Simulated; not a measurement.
# AgPbLi2, a composed functional: a self-consistent calculation at fixed positions

Program: an electronic-structure code (development build), plane waves with its own PAW datasets. The cell is a known structure type with other elements put in, at an estimated volume. It was generated, and needn't be a real material.

## Input

Lengths are in Å, energies in eV and positions fractional. Keys for the starting density, mixing and convergence are left out.

```yaml
crystal:
  lattice:
    - [0.0, 3.397947, 3.397947]
    - [3.397947, 0.0, 3.397947]
    - [3.397947, 3.397947, 0.0]
  atoms:
    - { symbol: Ag, position: [0.75, 0.75, 0.75] }
    - { symbol: Pb, position: [0.0, 0.0, 0.0] }
    - { symbol: Li, position: [0.5, 0.5, 0.5] }
    - { symbol: Li, position: [0.25, 0.25, 0.25] }
kpoints:
  mp_grid: { grid: [3, 3, 3], shift: [0, 0, 0] }
magnetization:
  spin_polarized: false
scf:
  occupations: { method: fermi_dirac, width: 0.1466 }
hamiltonian:
  pseudopotentials: { kind: paw }
  xc: { preset: r2scan0, exx: 0.361 }
basis:
  ecutwfc: 500
```

## Result

The hybrid ran on the mesh above. Its free energy and density were then corrected to a 5×5×5 mesh, by adding the change that an r2SCAN run showed between the two meshes.

- Free energy: -19931.8195 eV per cell, -4982.9549 eV per atom (its zero depends on the PAW datasets)
- Valence electrons: 39
- k-points at the start of the run: 4
- Spin: not polarised

Electrons near each atom are the smooth valence density's integral over a sphere (radii in Å: Ag 1.40, Pb 1.40, Li 1.40). The spheres may overlap, only waves up to 11 Å⁻¹ are summed, and the values aren't ionic charges.

| Atom | Electrons |
|---|---|
| Ag 1 | 18.08 |
| Pb 2 | 12.10 |
| Li 3 | 2.51 |
| Li 4 | 2.59 |

Long-wave Fourier components of the smooth valence density, as the integral over the cell of the density times exp(-iG·r), in electrons:

| h k l | d, Å | Re | Im |
|---|---|---|---|
| 0 0 1 | 3.924 | 7.41 | 12.7 |
| 0 1 0 | 3.924 | 7.41 | 12.7 |
| 1 0 0 | 3.924 | 7.41 | 12.7 |
| 1 1 1 | 3.924 | 7.41 | -12.7 |
| 0 1 1 | 3.398 | -5.30 | 0.00 |
| 1 0 1 | 3.398 | -5.30 | 0.00 |
| 1 1 0 | 3.398 | -5.30 | 0.00 |
| 1 2 1 | 2.403 | 19.3 | 0.00 |
| 2 1 1 | 2.403 | 19.3 | 0.00 |
| 0 1 -1 | 2.403 | 19.3 | 0.00 |
| 1 0 -1 | 2.403 | 19.3 | 0.00 |
| 1 1 2 | 2.403 | 19.3 | 0.00 |
| 1 -1 0 | 2.403 | 19.3 | 0.00 |
| 0 1 2 | 2.049 | 2.92 | -7.15 |

This state isn't known to be the ground state.
